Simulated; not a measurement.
# Mg6Pt2, PBE: a self-consistent calculation at fixed positions

Program: an electronic-structure code (development build), plane waves with its own PAW datasets. The cell is a slab in vacuum. It was generated, and needn't be a real material.

## Input

Lengths are in Å, energies in eV and positions fractional. Keys for the starting density, mixing and convergence are left out.

```yaml
crystal:
  lattice:
    - [4.471509, 0.0, 0.0]
    - [-2.245728, 3.768822, 0.0]
    - [0.0, 0.0, 19.791484]
  atoms:
    - { symbol: Mg, position: [0.046848, 0.994827, 0.031031] }
    - { symbol: Mg, position: [0.069715, 0.132014, 0.246836] }
    - { symbol: Pt, position: [0.358106, 0.662556, 0.033342] }
    - { symbol: Pt, position: [0.740309, 0.338424, 0.236197] }
    - { symbol: Mg, position: [0.342228, 0.645573, 0.170837] }
    - { symbol: Mg, position: [0.710211, 0.329428, 0.374528] }
    - { symbol: Mg, position: [0.331713, 0.549604, 0.3236] }
    - { symbol: Mg, position: [0.60457, 0.315717, 0.082222] }
kpoints:
  mp_grid: { grid: [5, 5, 1], shift: [0.0, 0.5, 0.0] }
magnetization:
  spin_polarized: false
scf:
  occupations: { method: fermi_dirac }
  lower_state_search: "off"
hamiltonian:
  pseudopotentials: { kind: paw }
  xc: pbe
basis:
  ecutwfc: 420
```

## Result

- Free energy: -36586.5585 eV per cell, -4573.3198 eV per atom (its zero depends on the PAW datasets)
- Energy extrapolated to zero smearing: -36586.5040 eV per cell
- Valence electrons: 96
- k-points at the start of the run: 13
- Spin: not polarised

Electrons near each atom are the smooth valence density's integral over a sphere (radii in Å: Mg 1.40, Pt 1.40). The spheres may overlap, only waves up to 11 Å⁻¹ are summed, and the values aren't ionic charges.

| Atom | Electrons |
|---|---|
| Mg 1 | 9.32 |
| Mg 2 | 9.91 |
| Pt 3 | 17.12 |
| Pt 4 | 17.18 |
| Mg 5 | 9.12 |
| Mg 6 | 8.92 |
| Mg 7 | 9.17 |
| Mg 8 | 9.24 |

Long-wave Fourier components of the smooth valence density, as its integral over the cell times exp(-iG·r), in electrons:

| h k l | d, Å | Re | Im |
|---|---|---|---|
| 0 0 1 | 19.791 | 30.8 | -62.6 |
| 0 0 2 | 9.896 | -8.10 | -13.0 |
| 0 0 3 | 6.597 | 22.5 | -2.84 |
| 0 0 4 | 4.948 | 20.2 | -19.4 |
| 0 0 5 | 3.958 | 15.2 | -25.2 |
| 1 -1 0 | 3.850 | -9.13 | 7.56 |
| 1 0 0 | 3.841 | -10.8 | -3.83 |
| 1 -1 1 | 3.779 | 5.97 | 14.8 |
| 1 -1 -1 | 3.779 | -0.96 | -2.56 |
| 1 0 1 | 3.771 | -2.16 | -6.68 |
| 1 0 -1 | 3.771 | -7.98 | -17.7 |
| 0 1 0 | 3.769 | -19.7 | -10.9 |
| 0 1 1 | 3.702 | -13.7 | 26.7 |
| 0 1 -1 | 3.702 | 16.5 | -6.08 |

This state isn't known to be the ground state.
